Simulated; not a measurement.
# Tm4Pb2Ni4, r2SCAN: a self-consistent calculation at fixed positions

Program: an electronic-structure code (development build), plane waves with its own PAW datasets. The cell is a known structure type with other elements put in, then strained and with its atoms displaced. It was generated, and needn't be a real material.

## Input

Lengths are in Å, energies in eV and positions fractional. Keys for the starting density, mixing and convergence are left out.

```yaml
crystal:
  lattice:
    - [7.581739, -0.001642, -0.036591]
    - [-0.001642, 7.591578, 0.008997]
    - [-0.017055, 0.004194, 3.531532]
  atoms:
    - { symbol: Tm, position: [0.155523, 0.691253, 0.461832] }
    - { symbol: Tm, position: [0.32604, 0.187982, 0.467502] }
    - { symbol: Tm, position: [0.845136, 0.349629, 0.498087] }
    - { symbol: Tm, position: [0.671412, 0.80431, 0.532868] }
    - { symbol: Pb, position: [0.00885, 0.005846, 0.917296] }
    - { symbol: Pb, position: [0.526896, 0.516923, 0.009094] }
    - { symbol: Ni, position: [0.361687, 0.877872, 0.995023] }
    - { symbol: Ni, position: [0.1231, 0.369863, 0.970873] }
    - { symbol: Ni, position: [0.609543, 0.100009, 0.994415] }
    - { symbol: Ni, position: [0.880367, 0.644841, 0.009751] }
kpoints:
  mp_grid: { grid: [3, 3, 5], shift: [0.0, 0.0, 0.5] }
magnetization:
  spin_polarized: false
scf:
  occupations: { method: fermi_dirac }
  lower_state_search: standard
hamiltonian:
  pseudopotentials: { kind: paw }
  xc: r2scan
basis:
  ecutwfc: 500
```

## Result

- Free energy: -98913.4167 eV per cell, -9891.3417 eV per atom (its zero depends on the PAW datasets)
- Energy extrapolated to zero smearing: -98912.7534 eV per cell
- Valence electrons: 192
- k-points at the start of the run: 23
- Spin: not polarised

Electrons near each atom are the smooth valence density's integral over a sphere (radii in Å: Tm 1.40, Pb 1.40, Ni 1.38). The spheres may overlap, only waves up to 11 Å⁻¹ are summed, and the values aren't ionic charges.

| Atom | Electrons |
|---|---|
| Tm 1 | 20.96 |
| Tm 2 | 20.89 |
| Tm 3 | 20.90 |
| Tm 4 | 20.98 |
| Pb 5 | 12.17 |
| Pb 6 | 12.18 |
| Ni 7 | 17.59 |
| Ni 8 | 17.59 |
| Ni 9 | 17.44 |
| Ni 10 | 17.71 |

Long-wave Fourier components of the smooth valence density, as its integral over the cell times exp(-iG·r), in electrons:

| h k l | d, Å | Re | Im |
|---|---|---|---|
| 0 1 0 | 7.592 | -0.92 | 6.72 |
| 1 0 0 | 7.582 | 4.66 | -1.28 |
| 1 -1 0 | 5.366 | -21.5 | -6.98 |
| 1 1 0 | 5.363 | -35.1 | -6.41 |
| 0 2 0 | 3.796 | -26.2 | 2.14 |
| 2 0 0 | 3.791 | -13.3 | -4.36 |
| 0 0 1 | 3.531 | 7.33 | 2.37 |
| 1 -2 0 | 3.395 | -2.24 | 1.10 |
| 1 2 0 | 3.394 | -7.83 | 12.3 |
| 2 -1 0 | 3.392 | -14.1 | 1.56 |
| 2 1 0 | 3.391 | 12.6 | -4.26 |
| 1 0 -1 | 3.213 | 2.40 | -3.82 |
| 0 1 1 | 3.205 | 6.24 | 6.57 |
| 0 1 -1 | 3.199 | 6.29 | -4.06 |

This state isn't known to be the ground state.
